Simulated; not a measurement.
# Yb2In2, r2SCAN +U: a self-consistent calculation at fixed positions

Program: an electronic-structure code (development build), plane waves with its own PAW datasets. The cell matches entry 1538827 of the Crystallography Open Database, at 0.978 times its volume per atom.

## Input

Lengths are in Å, energies in eV and positions fractional. Keys for the starting density, mixing and convergence are left out.

```yaml
crystal:
  lattice:
    - [3.77963774, 0.0, 3.77963774]
    - [0.0, 3.77963774, 0.0]
    - [3.77963774, 0.0, -3.77963774]
  atoms:
    - { symbol: Yb, position: [0.0, 0.5, 0.5], spin: 1.0 }
    - { symbol: Yb, position: [0.5, 0.5, 0.0], spin: 1.0 }
    - { symbol: In, position: [0.0, 0.0, 0.0], spin: 0.0 }
    - { symbol: In, position: [0.5, 0.0, 0.5], spin: 0.0 }
kpoints:
  mp_grid: { grid: [4, 5, 4], shift: [0.0, 0.0, 0.0] }
magnetization:
  spin_polarized: true
scf:
  occupations: { method: tetrahedron }
  lower_state_search: "off"
hamiltonian:
  pseudopotentials: { kind: paw }
  xc: r2scan
  hubbard:
    projectors: all-electron-ortho-atomic
    sites: [{ species: Yb, l: f, u_eff: 4.34 }]
basis:
  ecutwfc: 500
```

## Result

- Free energy: -38837.0348 eV per cell, -9709.2587 eV per atom (its zero depends on the PAW datasets)
- Valence electrons: 74
- k-points at the start of the run: 18
- Spin: collinear, with every site's spin moment under 0.01 μB

Electrons near each atom are the smooth valence density's integral over a sphere (radii in Å: Yb 1.40, In 1.40). The spheres may overlap, only waves up to 11 Å⁻¹ are summed, and the values aren't ionic charges.

| Atom | Electrons |
|---|---|
| Yb 1 | 22.10 |
| Yb 2 | 22.10 |
| In 3 | 11.51 |
| In 4 | 11.51 |

Long-wave Fourier components of the smooth valence density, as its integral over the cell times exp(-iG·r), in electrons:

| h k l | d, Å | Re | Im |
|---|---|---|---|
| 0 1 0 | 3.780 | -18.9 | 0.00 |
| 1 0 1 | 3.780 | -18.9 | 0.00 |
| 1 0 -1 | 3.780 | -18.9 | 0.00 |
| 0 0 2 | 2.673 | 44.2 | 0.00 |
| 1 1 1 | 2.673 | 44.2 | 0.00 |
| 1 1 -1 | 2.673 | 44.2 | 0.00 |
| 1 -1 1 | 2.673 | 44.2 | 0.00 |
| 1 -1 -1 | 2.673 | 44.2 | 0.00 |
| 2 0 0 | 2.673 | 44.2 | 0.00 |
| 0 1 2 | 2.182 | -15.8 | 0.00 |
| 0 1 -2 | 2.182 | -15.8 | 0.00 |
| 2 1 0 | 2.182 | -15.8 | 0.00 |
| 2 -1 0 | 2.182 | -15.8 | 0.00 |
| 0 2 0 | 1.890 | 31.3 | 0.00 |

This state isn't known to be the ground state.
